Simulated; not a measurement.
# Te4In4Ir4, a composed functional: a self-consistent calculation at fixed positions

Program: an electronic-structure code (development build), plane waves with its own PAW datasets. The cell is a known structure type with other elements put in, then strained and with its atoms displaced. It was generated, and needn't be a real material.

## Input

Lengths are in Å, energies in eV and positions fractional. Keys for the starting density, mixing and convergence are left out.

```yaml
crystal:
  lattice:
    - [6.720099, 0.002688, 0.001233]
    - [0.002771, 6.985624, 0.012079]
    - [3.186137, 0.01306, 6.808244]
  atoms:
    - { symbol: Te, position: [0.780923, 0.126686, 0.437368] }
    - { symbol: Te, position: [0.726383, 0.605594, 0.067112] }
    - { symbol: Te, position: [0.228975, 0.879919, 0.557689] }
    - { symbol: Te, position: [0.279555, 0.364972, 0.942626] }
    - { symbol: In, position: [0.846097, 0.307594, 0.118391] }
    - { symbol: In, position: [0.648258, 0.796818, 0.367902] }
    - { symbol: In, position: [0.164801, 0.698555, 0.866142] }
    - { symbol: In, position: [0.363918, 0.183659, 0.625862] }
    - { symbol: Ir, position: [0.766437, 0.113721, 0.906037] }
    - { symbol: Ir, position: [0.718837, 0.578035, 0.591385] }
    - { symbol: Ir, position: [0.236236, 0.913536, 0.076785] }
    - { symbol: Ir, position: [0.282266, 0.400083, 0.423163] }
kpoints:
  mp_grid: { grid: [3, 3, 3], shift: [0.0, 0.5, 0.0] }
magnetization:
  spin_polarized: false
scf:
  occupations: { method: fermi_dirac }
  lower_state_search: "off"
hamiltonian:
  pseudopotentials: { kind: paw }
  xc:
    exchange: { pbe: { weight: 1.0, kappa: 0.697, mu: 0.2497 } }
    correlation: pbe
basis:
  ecutwfc: 420
```

## Result

- Free energy: -98371.7043 eV per cell, -8197.6420 eV per atom (its zero depends on the PAW datasets)
- Energy extrapolated to zero smearing: -98371.3309 eV per cell
- Valence electrons: 184
- k-points at the start of the run: 14
- Spin: not polarised

Electrons near each atom are the smooth valence density's integral over a sphere (radii in Å: Te 1.40, In 1.40, Ir 1.40). The spheres may overlap, only waves up to 11 Å⁻¹ are summed, and the values aren't ionic charges.

| Atom | Electrons |
|---|---|
| Te 1 | 14.27 |
| Te 2 | 14.42 |
| Te 3 | 14.36 |
| Te 4 | 14.25 |
| In 5 | 12.18 |
| In 6 | 11.91 |
| In 7 | 11.92 |
| In 8 | 12.07 |
| Ir 9 | 15.70 |
| Ir 10 | 15.61 |
| Ir 11 | 15.66 |
| Ir 12 | 15.67 |

Long-wave Fourier components of the smooth valence density, as its integral over the cell times exp(-iG·r), in electrons:

| h k l | d, Å | Re | Im |
|---|---|---|---|
| 0 1 0 | 6.986 | -1.25 | -5.59 |
| 0 0 1 | 6.808 | 0.00 | 1.88 |
| 1 0 0 | 6.086 | -5.11 | 0.08 |
| 1 0 1 | 5.965 | 33.3 | -0.57 |
| 0 1 1 | 4.884 | -3.22 | -0.90 |
| 0 1 -1 | 4.867 | -5.62 | -2.30 |
| 1 -1 0 | 4.590 | 0.94 | -5.17 |
| 1 1 0 | 4.587 | 7.81 | -5.45 |
| 1 1 1 | 4.541 | -1.87 | 0.15 |
| 1 -1 1 | 4.531 | -1.56 | -4.74 |
| 1 0 -1 | 3.806 | 0.51 | 0.70 |
| 1 0 2 | 3.717 | 0.15 | -3.73 |
| 0 2 0 | 3.493 | -7.79 | -0.67 |
| 0 0 2 | 3.404 | 50.6 | -0.34 |

This state isn't known to be the ground state.
